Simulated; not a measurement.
# Sn2Co2S8Cu4, r2SCAN: a self-consistent calculation at fixed positions

Program: an electronic-structure code (development build), plane waves with its own PAW datasets. The cell is a slab in vacuum. It was generated, and needn't be a real material.

## Input

Lengths are in Å, energies in eV and positions fractional. Keys for the starting density, mixing and convergence are left out.

```yaml
crystal:
  lattice:
    - [5.47074, 0.0, 0.0]
    - [2.587431, -6.090534, 0.0]
    - [0.0, 0.0, 26.59360256]
  atoms:
    - { symbol: Sn, position: [0.69806, 0.617378, 0.48662303] }
    - { symbol: Sn, position: [0.914695, 0.226723, 0.68037426] }
    - { symbol: Co, position: [0.081742, 0.826135, 0.39159908] }
    - { symbol: Co, position: [0.312549, 0.428195, 0.58641432] }
    - { symbol: S, position: [0.267202, 0.937783, 0.4648431] }
    - { symbol: S, position: [0.497692, 0.532681, 0.65651838] }
    - { symbol: S, position: [0.384247, 0.714879, 0.31962574] }
    - { symbol: S, position: [0.593791, 0.310914, 0.51403605] }
    - { symbol: S, position: [0.696821, 0.128625, 0.36847117] }
    - { symbol: S, position: [0.890643, 0.736027, 0.5630958] }
    - { symbol: S, position: [0.011156, 0.511002, 0.41287456] }
    - { symbol: S, position: [0.225394, 0.123686, 0.60971064] }
    - { symbol: Cu, position: [0.806008, 0.43249, 0.34277203] }
    - { symbol: Cu, position: [0.987499, 0.028877, 0.53741733] }
    - { symbol: Cu, position: [0.397989, 0.231707, 0.44058229] }
    - { symbol: Cu, position: [0.606825, 0.829326, 0.63432127] }
kpoints:
  mp_grid: { grid: [4, 3, 1], shift: [0.0, 0.0, 0.0] }
magnetization:
  spin_polarized: false
scf:
  occupations: { method: fermi_dirac }
  lower_state_search: "off"
hamiltonian:
  pseudopotentials: { kind: paw }
  xc: r2scan
efield:
  axis: 3
  dipole_correction: true
  amplitude: -0.24
basis:
  ecutwfc: 500
```

## Result

- Free energy: -56110.5569 eV per cell, -3506.9098 eV per atom (its zero depends on the PAW datasets)
- Energy extrapolated to zero smearing: -56110.2767 eV per cell
- Valence electrons: 186
- k-points at the start of the run: 7
- Spin: not polarised

Electrons near each atom are the smooth valence density's integral over a sphere (radii in Å: Sn 1.40, Co 1.39, S 1.32, Cu 1.40). The spheres may overlap, only waves up to 11 Å⁻¹ are summed, and the values aren't ionic charges.

| Atom | Electrons |
|---|---|
| Sn 1 | 12.19 |
| Sn 2 | 12.13 |
| Co 3 | 16.28 |
| Co 4 | 16.34 |
| S 5 | 5.31 |
| S 6 | 5.33 |
| S 7 | 5.02 |
| S 8 | 5.40 |
| S 9 | 5.16 |
| S 10 | 5.34 |
| S 11 | 5.36 |
| S 12 | 5.39 |
| Cu 13 | 18.24 |
| Cu 14 | 18.51 |
| Cu 15 | 18.47 |
| Cu 16 | 18.40 |

Long-wave Fourier components of the smooth valence density, as its integral over the cell times exp(-iG·r), in electrons:

| h k l | d, Å | Re | Im |
|---|---|---|---|
| 0 0 1 | 26.594 | -143 | 2.78 |
| 0 0 2 | 13.297 | 48.9 | -2.11 |
| 0 0 3 | 8.864 | 25.9 | -0.51 |
| 0 0 4 | 6.648 | -41.1 | 1.03 |
| 0 1 0 | 6.090 | -3.66 | -7.80 |
| 0 1 1 | 5.937 | 1.37 | 16.8 |
| 0 1 -1 | 5.937 | -3.48 | -5.62 |
| 0 1 2 | 5.537 | 11.9 | -13.7 |
| 0 1 -2 | 5.537 | 8.31 | 8.05 |
| 0 0 5 | 5.319 | 13.8 | 1.11 |
| 1 0 0 | 5.035 | 4.02 | 9.80 |
| 0 1 3 | 5.020 | -21.4 | 4.60 |
| 0 1 -3 | 5.020 | -5.59 | 5.73 |
| 1 0 1 | 4.947 | -1.68 | -9.91 |

This state isn't known to be the ground state.
